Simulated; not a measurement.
# Co9Zn3, PBE: a self-consistent calculation at fixed positions

Program: an electronic-structure code (development build), plane waves with its own PAW datasets. The cell is a known structure type with other elements put in, then strained and with its atoms displaced. It was generated, and needn't be a real material.

## Input

Lengths are in Å, energies in eV and positions fractional. Keys for the starting density, mixing and convergence are left out.

```yaml
crystal:
  lattice:
    - [2.405765, 4.284941, -0.017542]
    - [-2.347435, 4.251264, 0.03887]
    - [-2.458481, 1.425855, 7.679888]
  atoms:
    - { symbol: Co, position: [0.531671, 0.977239, 0.500599] }
    - { symbol: Zn, position: [0.003012, 0.023122, 0.987646] }
    - { symbol: Co, position: [0.32248, 0.348049, 0.986628] }
    - { symbol: Co, position: [0.67828, 0.640324, 0.009551] }
    - { symbol: Co, position: [0.59535, 0.832007, 0.239641] }
    - { symbol: Co, position: [0.539474, 0.367767, 0.234445] }
    - { symbol: Co, position: [0.08812, 0.319234, 0.24507] }
    - { symbol: Co, position: [0.419626, 0.139562, 0.748317] }
    - { symbol: Co, position: [0.917919, 0.675369, 0.746066] }
    - { symbol: Co, position: [0.434084, 0.668861, 0.756965] }
    - { symbol: Zn, position: [0.152979, 0.719165, 0.422177] }
    - { symbol: Zn, position: [0.853023, 0.268936, 0.588336] }
kpoints:
  mp_grid: { grid: [5, 5, 3], shift: [0.5, 0.0, 0.0] }
magnetization:
  spin_polarized: false
scf:
  occupations: { method: fermi_dirac }
  lower_state_search: "off"
hamiltonian:
  pseudopotentials: { kind: paw }
  xc: pbe
basis:
  ecutwfc: 420
```

## Result

- Free energy: -56087.9244 eV per cell, -4673.9937 eV per atom (its zero depends on the PAW datasets)
- Energy extrapolated to zero smearing: -56087.5220 eV per cell
- Valence electrons: 189
- k-points at the start of the run: 38
- Spin: not polarised

Electrons near each atom are the smooth valence density's integral over a sphere (radii in Å: Co 1.39, Zn 1.40). The spheres may overlap, only waves up to 11 Å⁻¹ are summed, and the values aren't ionic charges.

| Atom | Electrons |
|---|---|
| Co 1 | 16.85 |
| Zn 2 | 11.06 |
| Co 3 | 16.91 |
| Co 4 | 17.03 |
| Co 5 | 16.89 |
| Co 6 | 16.92 |
| Co 7 | 16.90 |
| Co 8 | 16.97 |
| Co 9 | 17.02 |
| Co 10 | 16.98 |
| Zn 11 | 11.11 |
| Zn 12 | 11.20 |

Long-wave Fourier components of the smooth valence density, as its integral over the cell times exp(-iG·r), in electrons:

| h k l | d, Å | Re | Im |
|---|---|---|---|
| 0 0 1 | 7.646 | 11.0 | 2.05 |
| 1 1 0 | 4.192 | -30.7 | -2.80 |
| 1 0 0 | 4.096 | -32.1 | 0.90 |
| 0 1 1 | 4.079 | -34.2 | 0.68 |
| 1 1 1 | 4.007 | -5.60 | -3.77 |
| 1 0 -1 | 3.948 | -4.78 | -3.47 |
| 0 1 0 | 3.855 | -9.36 | 3.01 |
| 0 0 2 | 3.823 | -23.0 | -3.79 |
| 1 1 -1 | 3.415 | 5.41 | -3.55 |
| 0 1 2 | 3.388 | 2.54 | -0.65 |
| 1 0 1 | 3.347 | 2.35 | -0.90 |
| 1 1 2 | 3.133 | 2.08 | 3.54 |
| 1 0 -2 | 3.117 | -3.70 | 0.73 |
| 0 1 -1 | 3.033 | -5.54 | -8.66 |

This state isn't known to be the ground state.
